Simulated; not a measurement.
# CoS4Cu2Sn, r2SCAN: a self-consistent calculation at fixed positions

Program: an electronic-structure code (development build), plane waves with its own PAW datasets. The cell is a known structure type with other elements put in, at an estimated volume. It was generated, and needn't be a real material.

## Input

Lengths are in Å, energies in eV and positions fractional. Keys for the starting density, mixing and convergence are left out.

```yaml
crystal:
  lattice:
    - [0.0, 5.410194, 0.0]
    - [5.410194, 0.0, 0.0]
    - [2.705097, 2.705097, -5.348641]
  atoms:
    - { symbol: Co, position: [0.0, 0.0, 0.0], spin: 3.0 }
    - { symbol: S, position: [0.387, 0.387, 0.736] }
    - { symbol: S, position: [0.613, 0.123, 0.264] }
    - { symbol: S, position: [0.877, 0.877, 0.736] }
    - { symbol: S, position: [0.123, 0.613, 0.264] }
    - { symbol: Cu, position: [0.75, 0.25, 0.5], spin: 1.0 }
    - { symbol: Cu, position: [0.25, 0.75, 0.5], spin: 1.0 }
    - { symbol: Sn, position: [0.5, 0.5, 0.0] }
kpoints:
  mp_grid: { grid: [4, 4, 4], shift: [0.0, 0.0, 0.0] }
magnetization:
  spin_polarized: true
scf:
  occupations: { method: gaussian, width: 0.0185 }
hamiltonian:
  pseudopotentials: { kind: paw }
  xc: r2scan
basis:
  ecutwfc: 500
```

## Result

- Free energy: -28059.2552 eV per cell, -3507.4069 eV per atom (its zero depends on the PAW datasets)
- Energy extrapolated to zero smearing: -28059.2552 eV per cell
- Valence electrons: 93
- k-points at the start of the run: 13
- Spin: collinear
- Total spin moment of the cell: about 3.0 μB

Electrons near each atom are the smooth valence density's integral over a sphere (radii in Å: Co 1.39, S 1.32, Cu 1.40, Sn 1.40). The spheres may overlap, only waves up to 11 Å⁻¹ are summed, and the values aren't ionic charges. The spin moments are the program's own, from other spheres that don't overlap.

| Atom | Electrons | Spin moment, μB |
|---|---|---|
| Co 1 | 16.22 | 2.40 |
| S 2 | 5.53 | 0.06 |
| S 3 | 5.53 | 0.06 |
| S 4 | 5.53 | 0.06 |
| S 5 | 5.53 | 0.06 |
| Cu 6 | 18.81 | 0.07 |
| Cu 7 | 18.81 | 0.07 |
| Sn 8 | 12.56 | 0.00 |

Long-wave Fourier components of the smooth valence density, as its integral over the cell times exp(-iG·r), in electrons:

| h k l | d, Å | Re | Im |
|---|---|---|---|
| 0 0 1 | 5.349 | -9.74 | 0.00 |
| 0 1 0 | 4.828 | 3.58 | 0.00 |
| 0 1 1 | 4.828 | 3.58 | 0.00 |
| 1 0 0 | 4.828 | 3.58 | 0.00 |
| 1 0 1 | 4.828 | 3.58 | 0.00 |
| 1 1 1 | 3.826 | -8.60 | 0.00 |
| 1 -1 0 | 3.826 | -8.60 | 0.00 |
| 1 1 0 | 3.112 | 50.6 | 11.2 |
| 1 1 2 | 3.112 | 50.6 | -11.2 |
| 1 -1 1 | 3.112 | 50.6 | 11.2 |
| 1 -1 -1 | 3.112 | 50.6 | -11.2 |
| 0 1 2 | 2.977 | 4.71 | 0.00 |
| 0 1 -1 | 2.977 | 4.71 | 0.00 |
| 1 0 2 | 2.977 | 4.71 | 0.00 |

This state isn't known to be the ground state.
